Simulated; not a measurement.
# KCl4H, PBEsol: a self-consistent calculation at fixed positions

Program: an electronic-structure code (development build), plane waves with its own PAW datasets. The system is an isolated atom, molecule or cluster in a periodic box.

## Input

Lengths are in Å, energies in eV and positions fractional. Keys for the starting density, mixing and convergence are left out.

```yaml
crystal:
  lattice:
    - [14.464002, 0.0, 0.0]
    - [0.0, 14.208305, 0.0]
    - [0.0, 0.0, 13.922615]
  atoms:
    - { symbol: K, position: [0.532898173, 0.483309495, 0.537078125] }
    - { symbol: Cl, position: [0.349161878, 0.432041059, 0.637260811] }
    - { symbol: Cl, position: [0.650838122, 0.644554482, 0.601387622] }
    - { symbol: Cl, position: [0.59620353, 0.355445518, 0.362739189] }
    - { symbol: Cl, position: [0.424188916, 0.606515691, 0.398372827] }
    - { symbol: H, position: [0.602810877, 0.383623916, 0.633628074] }
kpoints:
  mp_grid: { grid: [1, 1, 1], shift: [0.0, 0.0, 0.0] }
magnetization:
  spin_polarized: false
scf:
  occupations: { method: fermi_dirac }
  lower_state_search: "off"
hamiltonian:
  pseudopotentials: { kind: paw }
  xc: pbesol
basis:
  ecutwfc: 420
```

## Result

- Free energy: -5770.5013 eV per cell, -961.7502 eV per atom (its zero depends on the PAW datasets)
- Energy extrapolated to zero smearing: -5770.0867 eV per cell
- Valence electrons: 38
- k-points at the start of the run: 1
- Spin: not polarised

Electrons near each atom are the smooth valence density's integral over a sphere (radii in Å: K 1.40, Cl 1.28, H 0.66). The spheres may overlap, only waves up to 11 Å⁻¹ are summed, and the values aren't ionic charges.

| Atom | Electrons |
|---|---|
| K 1 | 7.84 |
| Cl 2 | 5.92 |
| Cl 3 | 5.93 |
| Cl 4 | 5.91 |
| Cl 5 | 5.90 |
| H 6 | 0.42 |

Long-wave Fourier components of the smooth valence density, as its integral over the cell times exp(-iG·r), in electrons:

| h k l | d, Å | Re | Im |
|---|---|---|---|
| 1 0 0 | 14.464 | -28.7 | 3.02 |
| 0 1 0 | 14.208 | -29.1 | -0.06 |
| 0 0 1 | 13.923 | -28.7 | 2.60 |
| 1 1 0 | 10.136 | 21.2 | 0.11 |
| 1 -1 0 | 10.136 | 23.5 | -0.89 |
| 1 0 1 | 10.031 | 23.3 | -2.76 |
| 1 0 -1 | 10.031 | 21.0 | -2.88 |
| 0 1 1 | 9.944 | 20.4 | -4.28 |
| 0 1 -1 | 9.944 | 24.3 | 2.07 |
| 1 1 1 | 8.194 | -16.9 | -4.79 |
| 1 1 -1 | 8.194 | -16.4 | 7.44 |
| 1 -1 1 | 8.194 | -21.1 | 8.59 |
| 1 -1 -1 | 8.194 | -16.1 | -7.56 |
| 2 0 0 | 7.232 | 9.13 | -4.66 |

This state isn't known to be the ground state.
